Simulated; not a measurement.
# Sb4Ag2Gd2, PBE +U: a self-consistent calculation at fixed positions

Program: an electronic-structure code (development build), plane waves with its own PAW datasets. The cell is a known structure type with other elements put in, then strained and with its atoms displaced. It was generated, and needn't be a real material.

## Input

Lengths are in Å, energies in eV and positions fractional. Keys for the starting density, mixing and convergence are left out.

```yaml
crystal:
  lattice:
    - [4.4251, -0.023597, 0.063291]
    - [-0.023597, 4.462728, -0.023037]
    - [0.155497, -0.056598, 10.995209]
  atoms:
    - { symbol: Sb, position: [0.778922, 0.223674, 0.98114] }
    - { symbol: Sb, position: [0.222305, 0.794551, 0.986683] }
    - { symbol: Ag, position: [0.820404, 0.233265, 0.507339] }
    - { symbol: Ag, position: [0.238295, 0.828127, 0.491926] }
    - { symbol: Sb, position: [0.245973, 0.177735, 0.651228] }
    - { symbol: Sb, position: [0.773552, 0.738297, 0.313264] }
    - { symbol: Gd, position: [0.281973, 0.310862, 0.218066] }
    - { symbol: Gd, position: [0.774333, 0.801449, 0.749401] }
kpoints:
  mp_grid: { grid: [4, 4, 2], shift: [0.0, 0.5, 0.5] }
magnetization:
  spin_polarized: true
scf:
  occupations: { method: fermi_dirac }
hamiltonian:
  pseudopotentials: { kind: paw }
  xc: pbe
  hubbard:
    projectors: all-electron-ortho-atomic
    sites: [{ species: Gd, l: f, u_eff: 2.94 }]
basis:
  ecutwfc: 420
```

## Result

- Free energy: -59786.0755 eV per cell, -7473.2594 eV per atom (its zero depends on the PAW datasets)
- Energy extrapolated to zero smearing: -59786.0452 eV per cell
- Valence electrons: 134
- k-points at the start of the run: 16
- Spin: collinear
- Total spin moment of the cell: about 0.0 μB

Electrons near each atom are the smooth valence density's integral over a sphere (radii in Å: Sb 1.40, Ag 1.40, Gd 1.40). The spheres may overlap, only waves up to 11 Å⁻¹ are summed, and the values aren't ionic charges. The spin moments are the program's own, from other spheres that don't overlap.

| Atom | Electrons | Spin moment, μB |
|---|---|---|
| Sb 1 | 13.12 | 0.00 |
| Sb 2 | 13.11 | 0.00 |
| Ag 3 | 18.16 | 0.00 |
| Ag 4 | 18.27 | 0.00 |
| Sb 5 | 13.47 | -0.01 |
| Sb 6 | 13.15 | 0.03 |
| Gd 7 | 15.59 | -7.06 |
| Gd 8 | 15.66 | 7.02 |

Long-wave Fourier components of the smooth valence density, as its integral over the cell times exp(-iG·r), in electrons:

| h k l | d, Å | Re | Im |
|---|---|---|---|
| 0 0 1 | 10.991 | -18.8 | 1.59 |
| 0 0 2 | 5.496 | 16.3 | -3.63 |
| 0 1 0 | 4.462 | 17.6 | -0.62 |
| 1 0 0 | 4.424 | 13.2 | -1.46 |
| 0 1 -1 | 4.149 | -3.49 | -13.3 |
| 1 0 1 | 4.145 | -12.8 | 4.86 |
| 0 1 1 | 4.120 | -11.2 | 14.4 |
| 1 0 -1 | 4.064 | 2.65 | -2.86 |
| 0 0 3 | 3.664 | 3.98 | 10.6 |
| 1 0 2 | 3.495 | -9.37 | -4.16 |
| 0 1 -2 | 3.481 | 33.1 | -5.21 |
| 0 1 2 | 3.447 | -9.76 | -8.44 |
| 1 0 -2 | 3.399 | 28.1 | -7.94 |
| 1 -1 0 | 3.158 | -0.63 | -3.19 |

This state isn't known to be the ground state.
